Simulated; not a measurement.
# LiBr2Pd, a composed functional: a self-consistent calculation at fixed positions

Program: an electronic-structure code (development build), plane waves with its own PAW datasets. The cell is a known structure type with other elements put in, then strained and with its atoms displaced. It was generated, and needn't be a real material.

## Input

Lengths are in Å, energies in eV and positions fractional. Keys for the starting density, mixing and convergence are left out.

```yaml
crystal:
  lattice:
    - [-0.161381, 3.409932, 3.363591]
    - [3.386181, -0.092377, 3.294587]
    - [3.402325, 3.357072, -0.108521]
  atoms:
    - { symbol: Li, position: [0.033793, 0.906069, 0.041737] }
    - { symbol: Br, position: [0.218285, 0.156258, 0.224637] }
    - { symbol: Br, position: [0.659773, 0.713344, 0.771254] }
    - { symbol: Pd, position: [0.4687, 0.483717, 0.438991], spin: 1.0 }
kpoints:
  mp_grid: { grid: [5, 5, 5], shift: [0, 0, 0] }
magnetization:
  spin_polarized: true
scf:
  occupations: { method: fermi_dirac, width: 0.0532 }
hamiltonian:
  pseudopotentials: { kind: paw }
  xc:
    exchange: pbe
    correlation: pbe
    exx: { coeff: 0.439, omega: 0.273 }
basis:
  ecutwfc: 420
```

## Result

- Free energy: -12757.5707 eV per cell, -3189.3927 eV per atom (its zero depends on the PAW datasets)
- Energy extrapolated to zero smearing: -12757.5707 eV per cell
- Valence electrons: 35
- k-points at the start of the run: 63
- Spin: collinear
- Total spin moment of the cell: about 1.0 μB

Electrons near each atom are the smooth valence density's integral over a sphere (radii in Å: Li 1.40, Br 1.40, Pd 1.40). The spheres may overlap, only waves up to 11 Å⁻¹ are summed, and the values aren't ionic charges. The spin moments are the program's own, from other spheres that don't overlap.

| Atom | Electrons | Spin moment, μB |
|---|---|---|
| Li 1 | 2.62 | 0.00 |
| Br 2 | 6.20 | 0.06 |
| Br 3 | 6.19 | 0.07 |
| Pd 4 | 16.94 | 0.81 |

Long-wave Fourier components of the smooth valence density, as its integral over the cell times exp(-iG·r), in electrons:

| h k l | d, Å | Re | Im |
|---|---|---|---|
| 1 0 0 | 4.065 | -13.2 | -3.81 |
| 0 0 1 | 3.986 | -9.64 | -5.74 |
| 0 1 0 | 3.959 | -10.7 | 0.35 |
| 1 1 1 | 3.820 | -9.33 | -9.22 |
| 0 1 1 | 3.469 | 6.94 | 3.79 |
| 1 0 1 | 3.427 | 5.72 | 3.32 |
| 1 1 0 | 3.380 | 8.95 | -0.69 |
| 1 -1 0 | 2.492 | 14.5 | -0.36 |
| 1 0 -1 | 2.486 | 14.6 | -0.51 |
| 0 1 -1 | 2.422 | 13.5 | -0.17 |
| 2 1 1 | 2.391 | 8.69 | 9.92 |
| 1 1 2 | 2.388 | 8.27 | 10.3 |
| 1 2 1 | 2.360 | 8.86 | 10.4 |
| 1 -1 -1 | 2.139 | -5.61 | 1.55 |

This state isn't known to be the ground state.
